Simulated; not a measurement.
# F6CoSn, a composed functional: a self-consistent calculation at fixed positions

Program: an electronic-structure code (development build), plane waves with its own PAW datasets. The cell matches entry 1537435 of the Crystallography Open Database, at 1.028 times its volume per atom.

## Input

Lengths are in Å, energies in eV and positions fractional. Keys for the starting density, mixing and convergence are left out.

```yaml
crystal:
  lattice:
    - [5.259153, 0.0, 0.0]
    - [-2.629576, 4.554561, 0.0]
    - [0.0, -3.036371, 4.687246]
  atoms:
    - { symbol: F, position: [0.421, 0.23, 0.249] }
    - { symbol: F, position: [0.019, 0.44, 0.249] }
    - { symbol: F, position: [0.809, 0.828, 0.249] }
    - { symbol: F, position: [0.579, 0.77, 0.751] }
    - { symbol: F, position: [0.981, 0.56, 0.751] }
    - { symbol: F, position: [0.191, 0.172, 0.751] }
    - { symbol: Co, position: [0.5, 0.0, 0.5] }
    - { symbol: Sn, position: [0.0, 0.0, 0.0] }
kpoints:
  mp_grid: { grid: [4, 5, 4], shift: [0.5, 0.0, 0.5] }
magnetization:
  spin_polarized: false
scf:
  occupations: { method: fermi_dirac, width: 0.0611 }
  lower_state_search: "off"
hamiltonian:
  pseudopotentials: { kind: paw }
  xc:
    exchange: { pbe: { weight: 1.0, kappa: 1.157, mu: 0.2495 } }
    correlation: lda
basis:
  ecutwfc: 420
```

## Result

- Free energy: -16213.0800 eV per cell, -2026.6350 eV per atom (its zero depends on the PAW datasets)
- Energy extrapolated to zero smearing: -16213.0123 eV per cell
- Valence electrons: 73
- k-points at the start of the run: 40
- Spin: not polarised

Electrons near each atom are the smooth valence density's integral over a sphere (radii in Å: F 0.96, Co 1.39, Sn 1.40). The spheres may overlap, only waves up to 11 Å⁻¹ are summed, and the values aren't ionic charges.

| Atom | Electrons |
|---|---|
| F 1 | 6.70 |
| F 2 | 6.70 |
| F 3 | 6.70 |
| F 4 | 6.70 |
| F 5 | 6.70 |
| F 6 | 6.70 |
| Co 7 | 15.47 |
| Sn 8 | 12.67 |

Long-wave Fourier components of the smooth valence density, as its integral over the cell times exp(-iG·r), in electrons:

| h k l | d, Å | Re | Im |
|---|---|---|---|
| 0 0 1 | 4.687 | -3.75 | 0.00 |
| 0 1 -1 | 4.333 | 1.92 | 0.00 |
| 1 0 0 | 4.333 | 1.92 | 0.00 |
| 1 -1 0 | 4.333 | 1.92 | 0.00 |
| 0 1 0 | 3.823 | 18.9 | 0.00 |
| 1 0 -1 | 3.823 | 18.9 | 0.00 |
| 1 -1 1 | 3.823 | 18.9 | 0.00 |
| 0 1 -2 | 2.783 | 23.1 | 0.00 |
| 1 -1 -1 | 2.783 | 23.1 | 0.00 |
| 1 0 1 | 2.783 | 23.1 | 0.00 |
| 2 -1 0 | 2.630 | 5.34 | 0.00 |
| 1 1 -1 | 2.630 | 5.34 | 0.00 |
| 1 -2 1 | 2.630 | 5.34 | 0.00 |
| 0 1 1 | 2.393 | -9.02 | 0.00 |

This state isn't known to be the ground state.
